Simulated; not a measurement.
# La3, a composed functional: a self-consistent calculation at fixed positions

Program: an electronic-structure code (development build), plane waves with its own PAW datasets. The cell is a crystal's, with a point defect. It was generated, and needn't be a real material.

## Input

Lengths are in Å, energies in eV and positions fractional. Keys for the starting density, mixing and convergence are left out.

```yaml
crystal:
  lattice:
    - [-5.210665, 0.001086, -0.003313]
    - [0.003313, -0.005536, 5.202893]
    - [2.605903, 5.190941, 2.597567]
  atoms:
    - { symbol: La, position: [0.015974, 0.00711, 0.006192] }
    - { symbol: La, position: [0.509856, 0.483415, 0.00921] }
    - { symbol: La, position: [0.737041, 0.765454, 0.490488] }
kpoints:
  mp_grid: { grid: [2, 2, 2], shift: [0, 0, 0] }
magnetization:
  spin_polarized: false
scf:
  occupations: { method: fermi_dirac, width: 0.1313 }
hamiltonian:
  pseudopotentials: { kind: paw }
  xc:
    exchange: pbe
    correlation: pbe
    exx: { coeff: 0.207, omega: 0.299 }
basis:
  ecutwfc: 420
```

## Result

The hybrid ran on the mesh above. Its free energy and density were then corrected to a 4×4×4 mesh, by adding the change that a PBE run showed between the two meshes.

- Free energy: -18759.5301 eV per cell, -6253.1767 eV per atom (its zero depends on the PAW datasets)
- Valence electrons: 33
- k-points at the start of the run: 8
- Spin: not polarised

Electrons near each atom are the smooth valence density's integral over a sphere (radii in Å: La 1.40). The spheres may overlap, only waves up to 11 Å⁻¹ are summed, and the values aren't ionic charges.

| Atom | Electrons |
|---|---|
| La 1 | 8.20 |
| La 2 | 8.20 |
| La 3 | 8.22 |

Long-wave Fourier components of the smooth valence density, as its integral over the cell times exp(-iG·r), in electrons:

| h k l | d, Å | Re | Im |
|---|---|---|---|
| 0 0 1 | 5.194 | 7.44 | -1.18 |
| 1 0 0 | 4.658 | -0.60 | 6.49 |
| 1 0 -1 | 4.657 | 0.14 | -7.16 |
| 0 1 0 | 4.656 | 0.71 | 5.70 |
| 0 1 1 | 4.648 | -0.27 | -7.65 |
| 1 -1 -1 | 3.684 | 5.09 | -1.27 |
| 1 1 0 | 3.679 | 5.01 | -0.45 |
| 1 -1 0 | 3.007 | 11.7 | -0.18 |
| 1 1 -1 | 3.004 | 11.7 | -0.32 |
| 1 -1 -2 | 3.002 | 11.8 | 0.12 |
| 1 1 1 | 3.001 | 11.7 | -0.60 |
| 0 1 -1 | 2.886 | -0.49 | -3.98 |
| 1 0 1 | 2.885 | 0.47 | -3.47 |
| 1 0 -2 | 2.884 | 0.16 | 3.18 |

This state isn't known to be the ground state.
